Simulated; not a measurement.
# NiCl2, PBE: a self-consistent calculation at fixed positions

Program: an electronic-structure code (development build), plane waves with its own PAW datasets. The cell is a known structure type with other elements put in, then strained and with its atoms displaced. It was generated, and needn't be a real material.

## Input

Lengths are in Å, energies in eV and positions fractional. Keys for the starting density, mixing and convergence are left out.

```yaml
crystal:
  lattice:
    - [-0.021823, 3.316734, 0.025766]
    - [3.435082, -1.68101, -0.010707]
    - [-0.131142, 1.613697, -5.846483]
  atoms:
    - { symbol: Ni, position: [0.991137, 0.003535, 0.004121] }
    - { symbol: Cl, position: [0.723054, 0.210878, 0.762861] }
    - { symbol: Cl, position: [0.268946, 0.786602, 0.236596] }
kpoints:
  mp_grid: { grid: [6, 5, 3], shift: [0.5, 0.0, 0.0] }
magnetization:
  spin_polarized: false
scf:
  occupations: { method: gaussian, width: 0.011 }
  lower_state_search: "off"
hamiltonian:
  pseudopotentials: { kind: paw }
  xc: pbe
basis:
  ecutwfc: 420
```

## Result

- Free energy: -7999.9824 eV per cell, -2666.6608 eV per atom (its zero depends on the PAW datasets)
- Energy extrapolated to zero smearing: -7999.9822 eV per cell
- Valence electrons: 32
- k-points at the start of the run: 45
- Spin: not polarised

Electrons near each atom are the smooth valence density's integral over a sphere (radii in Å: Ni 1.38, Cl 1.28). The spheres may overlap, only waves up to 11 Å⁻¹ are summed, and the values aren't ionic charges.

| Atom | Electrons |
|---|---|
| Ni 1 | 17.51 |
| Cl 2 | 6.18 |
| Cl 3 | 6.19 |

Long-wave Fourier components of the smooth valence density, as the integral over the cell of the density times exp(-iG·r), in electrons:

| h k l | d, Å | Re | Im |
|---|---|---|---|
| 0 0 1 | 5.859 | 17.4 | -0.42 |
| 0 1 0 | 3.423 | 16.2 | -0.30 |
| 0 1 -1 | 2.983 | 7.01 | 0.01 |
| 0 0 2 | 2.929 | 6.79 | -0.72 |
| 0 1 1 | 2.929 | 19.8 | -0.58 |
| 1 -1 0 | 2.910 | 6.67 | 0.93 |
| 1 -1 1 | 2.903 | 12.1 | 0.67 |
| 1 0 0 | 2.894 | 12.3 | 0.72 |
| 1 0 1 | 2.862 | 6.76 | 0.23 |
| 1 0 -1 | 2.390 | 16.5 | 1.09 |
| 1 -1 -1 | 2.385 | 11.9 | 1.24 |
| 1 -1 2 | 2.374 | 16.3 | 0.40 |
| 1 0 2 | 2.338 | 11.7 | 0.04 |
| 0 1 -2 | 2.249 | 9.84 | 0.34 |

This state isn't known to be the ground state. Spin polarisation was switched off, and a magnetic state may lie much lower.
